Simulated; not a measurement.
# Ta2O9Ba3, PBE: a self-consistent calculation at fixed positions

Program: an electronic-structure code (development build), plane waves with its own PAW datasets. The cell is a crystal's, with a point defect. It was generated, and needn't be a real material.

## Input

Lengths are in Å, energies in eV and positions fractional. Keys for the starting density, mixing and convergence are left out.

```yaml
crystal:
  lattice:
    - [3.103929, 5.248012, 0.081394]
    - [-2.88712, 5.122837, -0.010734]
    - [0.115662, 0.051217, 7.392741]
  atoms:
    - { symbol: Ta, position: [0.346739, 0.341663, 0.163109] }
    - { symbol: Ta, position: [0.66678, 0.663902, 0.839305] }
    - { symbol: O, position: [0.192396, 0.631031, 0.325328] }
    - { symbol: O, position: [0.173038, 0.152415, 0.331654] }
    - { symbol: O, position: [0.656327, 0.163113, 0.341597] }
    - { symbol: O, position: [0.844347, 0.323611, 0.653757] }
    - { symbol: O, position: [0.330621, 0.83477, 0.672733] }
    - { symbol: O, position: [0.820637, 0.834085, 0.664589] }
    - { symbol: Ba, position: [0.025173, 0.977524, 0.991649] }
    - { symbol: O, position: [0.504242, 0.52372, 0.976722] }
    - { symbol: O, position: [0.006934, 0.501653, 0.99081] }
    - { symbol: O, position: [0.465142, 0.008967, 0.008654] }
    - { symbol: Ba, position: [0.339487, 0.316878, 0.663218] }
    - { symbol: Ba, position: [0.641704, 0.683083, 0.332438] }
kpoints:
  mp_grid: { grid: [4, 4, 3], shift: [0.5, 0.5, 0.5] }
magnetization:
  spin_polarized: true
scf:
  occupations: { method: fermi_dirac }
hamiltonian:
  pseudopotentials: { kind: paw }
  xc: pbe
total_charge: 1
basis:
  ecutwfc: 420
```

## Result

- Free energy: -42838.1797 eV per cell, -3059.8700 eV per atom (its zero depends on the PAW datasets)
- Energy extrapolated to zero smearing: -42838.0507 eV per cell
- Valence electrons: 109
- k-points at the start of the run: 24
- Spin: collinear
- Total spin moment of the cell: about 3.0 μB

Electrons near each atom are the smooth valence density's integral over a sphere (radii in Å: Ta 1.40, O 0.95, Ba 1.40). The spheres may overlap, only waves up to 11 Å⁻¹ are summed, and the values aren't ionic charges. The spin moments are the program's own, from other spheres that don't overlap.

| Atom | Electrons | Spin moment, μB |
|---|---|---|
| Ta 1 | 11.34 | -0.03 |
| Ta 2 | 11.38 | -0.04 |
| O 3 | 5.60 | 0.14 |
| O 4 | 5.38 | 0.69 |
| O 5 | 5.45 | 0.37 |
| O 6 | 5.38 | 0.64 |
| O 7 | 5.45 | 0.47 |
| O 8 | 5.45 | 0.47 |
| Ba 9 | 7.32 | 0.00 |
| O 10 | 5.76 | 0.01 |
| O 11 | 5.62 | 0.04 |
| O 12 | 5.69 | 0.05 |
| Ba 13 | 7.31 | 0.00 |
| Ba 14 | 7.31 | 0.00 |

Long-wave Fourier components of the smooth valence density, as its integral over the cell times exp(-iG·r), in electrons:

| h k l | d, Å | Re | Im |
|---|---|---|---|
| 0 0 1 | 7.390 | 11.1 | 0.88 |
| 1 0 0 | 5.279 | -12.8 | -3.13 |
| 1 1 0 | 5.182 | -9.26 | -1.46 |
| 0 1 0 | 5.092 | -9.04 | 1.14 |
| 1 0 1 | 4.365 | -16.4 | -0.19 |
| 1 1 1 | 4.268 | 10.0 | -1.57 |
| 0 1 -1 | 4.232 | 7.16 | 2.39 |
| 1 0 -1 | 4.229 | 9.63 | -4.06 |
| 1 1 -1 | 4.217 | -16.7 | -1.27 |
| 0 1 1 | 4.155 | -17.0 | 2.81 |
| 0 0 2 | 3.695 | -6.61 | 1.72 |
| 1 0 2 | 3.076 | -4.79 | -0.89 |
| 2 1 0 | 3.047 | 9.76 | -0.36 |
| 1 1 2 | 3.027 | 9.95 | -0.34 |

This state isn't known to be the ground state.
